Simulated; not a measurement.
# Mn2W2O8, a composed functional: a self-consistent calculation at fixed positions

Program: an electronic-structure code (development build), plane waves with its own PAW datasets. The cell is strained, with displaced atoms. It was generated, and needn't be a real material.

## Input

Lengths are in Å, energies in eV and positions fractional. Keys for the starting density, mixing and convergence are left out.

```yaml
crystal:
  lattice:
    - [4.673569, -0.008376, -0.020958]
    - [-0.00999, 5.603066, 0.005181]
    - [-0.117807, 0.004663, 4.90426]
  atoms:
    - { symbol: Mn, position: [0.503038, 0.68278, 0.248437] }
    - { symbol: Mn, position: [0.510492, 0.317871, 0.758545] }
    - { symbol: W, position: [0.982511, 0.178622, 0.245389] }
    - { symbol: W, position: [0.994158, 0.820818, 0.73673] }
    - { symbol: O, position: [0.191984, 0.108898, 0.94691] }
    - { symbol: O, position: [0.799933, 0.101644, 0.551567] }
    - { symbol: O, position: [0.781884, 0.884657, 0.06293] }
    - { symbol: O, position: [0.2123, 0.890596, 0.444616] }
    - { symbol: O, position: [0.243588, 0.378723, 0.393945] }
    - { symbol: O, position: [0.738875, 0.374791, 0.103663] }
    - { symbol: O, position: [0.74442, 0.625386, 0.593126] }
    - { symbol: O, position: [0.253905, 0.624199, 0.899089] }
kpoints:
  mp_grid: { grid: [4, 3, 4], shift: [0.5, 0.0, 0.0] }
magnetization:
  spin_polarized: false
scf:
  occupations: { method: fermi_dirac }
  lower_state_search: "off"
hamiltonian:
  pseudopotentials: { kind: paw }
  xc: { exchange: pbe, correlation: lda }
basis:
  ecutwfc: 420
```

## Result

- Free energy: -33394.0204 eV per cell, -2782.8350 eV per atom (its zero depends on the PAW datasets)
- Energy extrapolated to zero smearing: -33393.8021 eV per cell
- Valence electrons: 106
- k-points at the start of the run: 24
- Spin: not polarised

Electrons near each atom are the smooth valence density's integral over a sphere (radii in Å: Mn 1.40, W 1.40, O 0.95). The spheres may overlap, only waves up to 11 Å⁻¹ are summed, and the values aren't ionic charges.

| Atom | Electrons |
|---|---|
| Mn 1 | 14.65 |
| Mn 2 | 14.42 |
| W 3 | 14.30 |
| W 4 | 14.01 |
| O 5 | 5.89 |
| O 6 | 5.95 |
| O 7 | 5.85 |
| O 8 | 5.88 |
| O 9 | 5.81 |
| O 10 | 5.92 |
| O 11 | 5.89 |
| O 12 | 5.80 |

Long-wave Fourier components of the smooth valence density, as its integral over the cell times exp(-iG·r), in electrons:

| h k l | d, Å | Re | Im |
|---|---|---|---|
| 0 1 0 | 5.603 | 0.18 | 0.51 |
| 0 0 1 | 4.904 | 0.05 | -0.92 |
| 1 0 0 | 4.672 | 0.59 | 2.60 |
| 0 1 1 | 3.693 | 0.68 | -1.61 |
| 0 1 -1 | 3.687 | -2.09 | -1.66 |
| 1 -1 0 | 3.594 | 20.3 | 1.11 |
| 1 1 0 | 3.582 | 21.8 | -0.34 |
| 1 0 -1 | 3.432 | -1.94 | -0.32 |
| 1 0 1 | 3.335 | -1.03 | 0.16 |
| 1 -1 -1 | 2.931 | -30.0 | 0.09 |
| 1 1 -1 | 2.921 | 29.6 | -0.66 |
| 1 -1 1 | 2.868 | 30.1 | 0.42 |
| 1 1 1 | 2.864 | -28.6 | 0.18 |
| 0 2 0 | 2.801 | -17.9 | 0.21 |

This state isn't known to be the ground state.
